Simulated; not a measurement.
# Ca2Ti2Si2O10, r2SCAN: a self-consistent calculation at fixed positions

Program: an electronic-structure code (development build), plane waves with its own PAW datasets. The cell matches entry 9001329 of the Crystallography Open Database, at 1.030 times its volume per atom.

## Input

Lengths are in Å, energies in eV and positions fractional. Keys for the starting density, mixing and convergence are left out.

```yaml
crystal:
  lattice:
    - [3.335869, 4.430491, 0.0]
    - [3.335869, -4.430491, 0.0]
    - [2.929385, 0.0, -6.554865]
  atoms:
    - { symbol: Ca, position: [0.1687, 0.8313, 0.25] }
    - { symbol: Ca, position: [0.8313, 0.1687, 0.75] }
    - { symbol: Ti, position: [0.5, 0.5, 0.0] }
    - { symbol: Ti, position: [0.5, 0.5, 0.5] }
    - { symbol: Si, position: [0.1835, 0.8165, 0.75] }
    - { symbol: Si, position: [0.8165, 0.1835, 0.25] }
    - { symbol: O, position: [0.5709, 0.4291, 0.75] }
    - { symbol: O, position: [0.4291, 0.5709, 0.25] }
    - { symbol: O, position: [0.2523, 0.1195, 0.5906] }
    - { symbol: O, position: [0.8805, 0.7477, 0.9094] }
    - { symbol: O, position: [0.7477, 0.8805, 0.4094] }
    - { symbol: O, position: [0.1195, 0.2523, 0.0906] }
    - { symbol: O, position: [0.3923, 0.8115, 0.8806] }
    - { symbol: O, position: [0.1885, 0.6077, 0.6194] }
    - { symbol: O, position: [0.6077, 0.1885, 0.1194] }
    - { symbol: O, position: [0.8115, 0.3923, 0.3806] }
kpoints:
  mp_grid: { grid: [4, 4, 3], shift: [0.5, 0.5, 0.0] }
magnetization:
  spin_polarized: false
scf:
  occupations: { method: fermi_dirac }
  lower_state_search: "off"
hamiltonian:
  pseudopotentials: { kind: paw }
  xc: r2scan
basis:
  ecutwfc: 500
```

## Result

- Free energy: -15642.9740 eV per cell, -977.6859 eV per atom (its zero depends on the PAW datasets)
- Energy extrapolated to zero smearing: -15642.9740 eV per cell
- Valence electrons: 112
- k-points at the start of the run: 16
- Spin: not polarised

Electrons near each atom are the smooth valence density's integral over a sphere (radii in Å: Ca 1.40, Ti 1.40, Si 1.40, O 0.95). The spheres may overlap, only waves up to 11 Å⁻¹ are summed, and the values aren't ionic charges.

| Atom | Electrons |
|---|---|
| Ca 1 | 8.44 |
| Ca 2 | 8.44 |
| Ti 3 | 11.68 |
| Ti 4 | 11.68 |
| Si 5 | 6.66 |
| Si 6 | 6.66 |
| O 7 | 5.78 |
| O 8 | 5.78 |
| O 9 | 5.85 |
| O 10 | 5.85 |
| O 11 | 5.85 |
| O 12 | 5.85 |
| O 13 | 5.85 |
| O 14 | 5.85 |
| O 15 | 5.85 |
| O 16 | 5.85 |

Long-wave Fourier components of the smooth valence density, as its integral over the cell times exp(-iG·r), in electrons:

| h k l | d, Å | Re | Im |
|---|---|---|---|
| 0 1 0 | 5.020 | -16.2 | 0.00 |
| 1 0 0 | 5.020 | -16.2 | 0.00 |
| 0 1 1 | 4.849 | 2.84 | 0.00 |
| 1 0 1 | 4.849 | -2.84 | 0.00 |
| 1 -1 0 | 4.431 | 10.3 | 0.00 |
| 1 -1 1 | 3.671 | 0.36 | 0.00 |
| 1 -1 -1 | 3.671 | -0.36 | 0.00 |
| 0 1 -1 | 3.463 | 1.46 | 0.00 |
| 1 0 -1 | 3.463 | -1.46 | 0.00 |
| 0 1 2 | 3.299 | -28.2 | 0.00 |
| 1 0 2 | 3.299 | -28.2 | 0.00 |
| 0 0 2 | 3.277 | 0.46 | 0.00 |
| 1 1 0 | 3.046 | 29.2 | 0.00 |
| 1 1 2 | 2.897 | -7.17 | 0.00 |

This state isn't known to be the ground state.
